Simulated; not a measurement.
# Ni10Ce2, PBE: a self-consistent calculation at fixed positions

Program: an electronic-structure code (development build), plane waves with its own PAW datasets. The cell is disordered. It was generated, and needn't be a real material.

## Input

Lengths are in Å, energies in eV and positions fractional. Keys for the starting density, mixing and convergence are left out.

```yaml
crystal:
  lattice:
    - [4.939061, 0.096313, 0.095018]
    - [-0.624917, 5.780872, -0.467689]
    - [-0.583242, 0.098734, 6.317398]
  atoms:
    - { symbol: Ni, position: [0.09809, 0.480497, 0.267867] }
    - { symbol: Ni, position: [0.421539, 0.656106, 0.07256] }
    - { symbol: Ni, position: [0.681251, 0.742519, 0.77643] }
    - { symbol: Ni, position: [0.870405, 0.474461, 0.570166] }
    - { symbol: Ni, position: [0.627887, 0.745167, 0.414311] }
    - { symbol: Ni, position: [0.217616, 0.729052, 0.722565] }
    - { symbol: Ni, position: [0.850912, 0.138071, 0.749192] }
    - { symbol: Ni, position: [0.851273, 0.100026, 0.369209] }
    - { symbol: Ni, position: [0.196458, 0.85991, 0.388709] }
    - { symbol: Ni, position: [0.880589, 0.767498, 0.112282] }
    - { symbol: Ce, position: [0.353289, 0.277966, 0.60288] }
    - { symbol: Ce, position: [0.406947, 0.130729, 0.084601] }
kpoints:
  mp_grid: { grid: [4, 3, 3], shift: [0.0, 0.0, 0.0] }
magnetization:
  spin_polarized: false
scf:
  occupations: { method: fermi_dirac }
  lower_state_search: "off"
hamiltonian:
  pseudopotentials: { kind: paw }
  xc: pbe
basis:
  ecutwfc: 420
```

## Result

- Free energy: -71546.5066 eV per cell, -5962.2089 eV per atom (its zero depends on the PAW datasets)
- Energy extrapolated to zero smearing: -71546.1758 eV per cell
- Valence electrons: 204
- k-points at the start of the run: 19
- Spin: not polarised

Electrons near each atom are the smooth valence density's integral over a sphere (radii in Å: Ni 1.38, Ce 1.40). The spheres may overlap, only waves up to 11 Å⁻¹ are summed, and the values aren't ionic charges.

| Atom | Electrons |
|---|---|
| Ni 1 | 17.84 |
| Ni 2 | 17.82 |
| Ni 3 | 17.89 |
| Ni 4 | 18.08 |
| Ni 5 | 17.88 |
| Ni 6 | 17.73 |
| Ni 7 | 17.59 |
| Ni 8 | 17.84 |
| Ni 9 | 18.04 |
| Ni 10 | 17.86 |
| Ce 11 | 9.53 |
| Ce 12 | 9.37 |

Long-wave Fourier components of the smooth valence density, as its integral over the cell times exp(-iG·r), in electrons:

| h k l | d, Å | Re | Im |
|---|---|---|---|
| 0 0 1 | 6.316 | -27.5 | -8.72 |
| 0 1 0 | 5.799 | -4.45 | 50.0 |
| 1 0 0 | 4.906 | 19.9 | 16.0 |
| 0 1 -1 | 4.409 | -8.00 | 10.7 |
| 0 1 1 | 4.147 | 5.41 | 10.8 |
| 1 0 -1 | 4.029 | -4.06 | -0.95 |
| 1 -1 0 | 3.932 | -6.62 | 28.5 |
| 1 0 1 | 3.736 | -32.2 | -15.6 |
| 1 1 0 | 3.584 | 6.25 | -6.79 |
| 1 -1 -1 | 3.369 | 15.8 | 5.93 |
| 1 -1 1 | 3.307 | 19.0 | -1.54 |
| 1 1 -1 | 3.252 | -13.5 | 7.16 |
| 0 0 2 | 3.158 | -22.5 | -1.97 |
| 1 1 1 | 2.998 | 6.59 | 28.1 |

This state isn't known to be the ground state.
